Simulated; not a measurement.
# Mg2V2Se8, a composed functional: a self-consistent calculation at fixed positions

Program: an electronic-structure code (development build), plane waves with its own PAW datasets. The cell is a known structure type with other elements put in, at an estimated volume. It was generated, and needn't be a real material.

## Input

Lengths are in Å, energies in eV and positions fractional. Keys for the starting density, mixing and convergence are left out.

```yaml
crystal:
  lattice:
    - [3.756472, 5.521114, 0.0]
    - [3.756472, -5.521114, 0.0]
    - [0.0, 0.0, -8.1582]
  atoms:
    - { symbol: Mg, position: [0.0, 0.0, 0.0] }
    - { symbol: Mg, position: [0.0, 0.0, 0.5] }
    - { symbol: V, position: [0.3599, 0.6401, 0.75] }
    - { symbol: V, position: [0.6401, 0.3599, 0.25] }
    - { symbol: Se, position: [0.2413, 0.7587, 0.9676] }
    - { symbol: Se, position: [0.7587, 0.2413, 0.4676] }
    - { symbol: Se, position: [0.7587, 0.2413, 0.0324] }
    - { symbol: Se, position: [0.2413, 0.7587, 0.5324] }
    - { symbol: Se, position: [0.2154, 0.2552, 0.75] }
    - { symbol: Se, position: [0.7846, 0.7448, 0.25] }
    - { symbol: Se, position: [0.2552, 0.2154, 0.25] }
    - { symbol: Se, position: [0.7448, 0.7846, 0.75] }
kpoints:
  mp_grid: { grid: [3, 3, 3], shift: [0.0, 0.0, 0.0] }
magnetization:
  spin_polarized: false
scf:
  occupations: { method: fermi_dirac }
  lower_state_search: "off"
hamiltonian:
  pseudopotentials: { kind: paw }
  xc:
    exchange: { pbe: { weight: 1.0, kappa: 0.665, mu: 0.1439 } }
    correlation: lda
basis:
  ecutwfc: 420
```

## Result

- Free energy: -53409.9839 eV per cell, -4450.8320 eV per atom (its zero depends on the PAW datasets)
- Energy extrapolated to zero smearing: -53409.8147 eV per cell
- Valence electrons: 174
- k-points at the start of the run: 8
- Spin: not polarised

Electrons near each atom are the smooth valence density's integral over a sphere (radii in Å: Mg 1.40, V 1.40, Se 1.40). The spheres may overlap, only waves up to 11 Å⁻¹ are summed, and the values aren't ionic charges.

| Atom | Electrons |
|---|---|
| Mg 1 | 8.95 |
| Mg 2 | 8.95 |
| V 3 | 12.52 |
| V 4 | 12.52 |
| Se 5 | 15.05 |
| Se 6 | 15.05 |
| Se 7 | 15.05 |
| Se 8 | 15.05 |
| Se 9 | 15.02 |
| Se 10 | 15.02 |
| Se 11 | 15.02 |
| Se 12 | 15.02 |

Long-wave Fourier components of the smooth valence density, as its integral over the cell times exp(-iG·r), in electrons:

| h k l | d, Å | Re | Im |
|---|---|---|---|
| 0 1 0 | 6.212 | 11.6 | 0.00 |
| 1 0 0 | 6.212 | 11.6 | 0.00 |
| 1 -1 0 | 5.521 | 11.6 | 0.00 |
| 0 1 1 | 4.942 | -26.9 | 0.00 |
| 0 1 -1 | 4.942 | 26.9 | 0.00 |
| 1 0 1 | 4.942 | 26.9 | 0.00 |
| 1 0 -1 | 4.942 | -26.9 | 0.00 |
| 1 -1 1 | 4.572 | -32.4 | 0.00 |
| 1 -1 -1 | 4.572 | 32.4 | 0.00 |
| 0 0 2 | 4.079 | -8.31 | 0.00 |
| 1 1 0 | 3.756 | 35.0 | 0.00 |
| 0 1 2 | 3.410 | 24.3 | 0.00 |
| 0 1 -2 | 3.410 | 24.3 | 0.00 |
| 1 0 2 | 3.410 | 24.3 | 0.00 |

This state isn't known to be the ground state.
